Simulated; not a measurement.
# FeF3Rb, PBE +U: a self-consistent calculation at fixed positions

Program: an electronic-structure code (development build), plane waves with its own PAW datasets. The cell is a known structure type with other elements put in, at an estimated volume. It was generated, and needn't be a real material.

## Input

Lengths are in Å, energies in eV and positions fractional. Keys for the starting density, mixing and convergence are left out.

```yaml
crystal:
  lattice:
    - [4.20949287, 0.0, 0.0]
    - [0.0, 4.20949287, 0.0]
    - [0.0, 0.0, 4.20949287]
  atoms:
    - { symbol: Fe, position: [0.0, 0.0, 0.0], spin: 4.0 }
    - { symbol: F, position: [0.5, 0.0, 0.0] }
    - { symbol: F, position: [0.0, 0.5, 0.0] }
    - { symbol: F, position: [0.0, 0.0, 0.5] }
    - { symbol: Rb, position: [0.5, 0.5, 0.5] }
kpoints:
  mp_grid: { grid: [4, 4, 4], shift: [0.0, 0.0, 0.0] }
magnetization:
  spin_polarized: true
scf:
  occupations: { method: fermi_dirac, width: 0.0206 }
hamiltonian:
  pseudopotentials: { kind: paw }
  xc: pbe
  hubbard:
    projectors: all-electron-ortho-atomic
    sites: [{ species: Fe, l: d, u_eff: 2.25 }]
basis:
  ecutwfc: 420
```

## Result

- Free energy: -10175.6123 eV per cell, -2035.1225 eV per atom (its zero depends on the PAW datasets)
- Energy extrapolated to zero smearing: -10175.6123 eV per cell
- Valence electrons: 46
- k-points at the start of the run: 36 (the crystal's symmetry wasn't imposed)
- Spin: collinear
- Total spin moment of the cell: about 4.0 μB

Electrons near each atom are the smooth valence density's integral over a sphere (radii in Å: Fe 1.40, F 0.96, Rb 1.40). The spheres may overlap, only waves up to 11 Å⁻¹ are summed, and the values aren't ionic charges. The spin moments are the program's own, from other spheres that don't overlap.

| Atom | Electrons | Spin moment, μB |
|---|---|---|
| Fe 1 | 15.23 | 3.47 |
| F 2 | 6.71 | 0.06 |
| F 3 | 6.71 | 0.06 |
| F 4 | 6.71 | 0.05 |
| Rb 5 | 7.48 | 0.00 |

Eigenvalues of the Hubbard occupation matrices (spin up; spin down):

- Fe 1 3d: 1.00 1.00 1.00 1.00 1.00; 0.03 0.04 0.08 0.09 0.99

Long-wave Fourier components of the smooth valence density, as its integral over the cell times exp(-iG·r), in electrons:

| h k l | d, Å | Re | Im |
|---|---|---|---|
| 0 0 1 | 4.210 | 13.4 | 0.00 |
| 0 1 0 | 4.210 | 13.5 | 0.00 |
| 1 0 0 | 4.210 | 13.5 | 0.00 |
| 0 1 1 | 2.977 | 9.85 | 0.00 |
| 0 1 -1 | 2.977 | 9.85 | 0.00 |
| 1 0 1 | 2.977 | 9.85 | 0.00 |
| 1 0 -1 | 2.977 | 9.85 | 0.00 |
| 1 1 0 | 2.977 | 9.79 | 0.00 |
| 1 -1 0 | 2.977 | 9.98 | 0.00 |
| 1 1 1 | 2.430 | -7.51 | 0.00 |
| 1 1 -1 | 2.430 | -7.51 | 0.00 |
| 1 -1 1 | 2.430 | -7.39 | 0.00 |
| 1 -1 -1 | 2.430 | -7.39 | 0.00 |
| 0 0 2 | 2.105 | 23.6 | 0.00 |

This state isn't known to be the ground state.
